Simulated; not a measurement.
# Sr2H2Ge2Ga2, PBE: a self-consistent calculation at fixed positions

Program: an electronic-structure code (development build), plane waves with its own PAW datasets. The cell is strained, with displaced atoms. It was generated, and needn't be a real material.

## Input

Lengths are in Å, energies in eV and positions fractional. Keys for the starting density, mixing and convergence are left out.

```yaml
crystal:
  lattice:
    - [6.505877, 3.548572, 0.173598]
    - [-2.153301, 3.522029, 0.030304]
    - [0.084323, 0.089867, 5.13669]
  atoms:
    - { symbol: Sr, position: [0.011279, 0.990175, 0.993922] }
    - { symbol: Sr, position: [0.514421, 0.496742, 0.991752] }
    - { symbol: H, position: [0.333907, 0.99354, 0.894892] }
    - { symbol: H, position: [0.83366, 0.483236, 0.898668] }
    - { symbol: Ge, position: [0.170602, 0.498641, 0.44438] }
    - { symbol: Ge, position: [0.663166, 0.990342, 0.43138] }
    - { symbol: Ga, position: [0.32377, 0.999795, 0.552263] }
    - { symbol: Ga, position: [0.857527, 0.528674, 0.543324] }
kpoints:
  mp_grid: { grid: [3, 5, 4], shift: [0.5, 0.5, 0.5] }
magnetization:
  spin_polarized: false
scf:
  occupations: { method: fermi_dirac }
  lower_state_search: "off"
hamiltonian:
  pseudopotentials: { kind: paw }
  xc: pbe
basis:
  ecutwfc: 420
```

## Result

- Free energy: -23279.6780 eV per cell, -2909.9597 eV per atom (its zero depends on the PAW datasets)
- Energy extrapolated to zero smearing: -23279.6719 eV per cell
- Valence electrons: 76
- k-points at the start of the run: 30
- Spin: not polarised

Electrons near each atom are the smooth valence density's integral over a sphere (radii in Å: Sr 1.40, H 0.66, Ge 1.40, Ga 1.40). The spheres may overlap, only waves up to 11 Å⁻¹ are summed, and the values aren't ionic charges.

| Atom | Electrons |
|---|---|
| Sr 1 | 8.04 |
| Sr 2 | 8.03 |
| H 3 | 0.68 |
| H 4 | 0.67 |
| Ge 5 | 13.14 |
| Ge 6 | 12.98 |
| Ga 7 | 12.24 |
| Ga 8 | 12.17 |

Long-wave Fourier components of the smooth valence density, as its integral over the cell times exp(-iG·r), in electrons:

| h k l | d, Å | Re | Im |
|---|---|---|---|
| 1 0 0 | 7.396 | 1.63 | -1.47 |
| 0 0 1 | 5.132 | -28.0 | -0.88 |
| 1 0 1 | 4.312 | -0.14 | 2.48 |
| 1 0 -1 | 4.127 | -3.09 | 0.92 |
| 0 1 0 | 4.123 | 0.14 | 2.69 |
| 2 0 0 | 3.698 | -8.75 | -1.34 |
| 1 -1 0 | 3.680 | -9.09 | -1.38 |
| 1 1 0 | 3.527 | -12.8 | 0.86 |
| 0 1 1 | 3.240 | 0.15 | -2.20 |
| 0 1 -1 | 3.189 | 0.55 | -1.70 |
| 2 0 1 | 3.069 | 13.0 | 1.03 |
| 1 -1 1 | 3.003 | 37.1 | -1.61 |
| 1 -1 -1 | 2.978 | 12.7 | -3.45 |
| 1 1 1 | 2.957 | 39.4 | -2.33 |

This state isn't known to be the ground state.
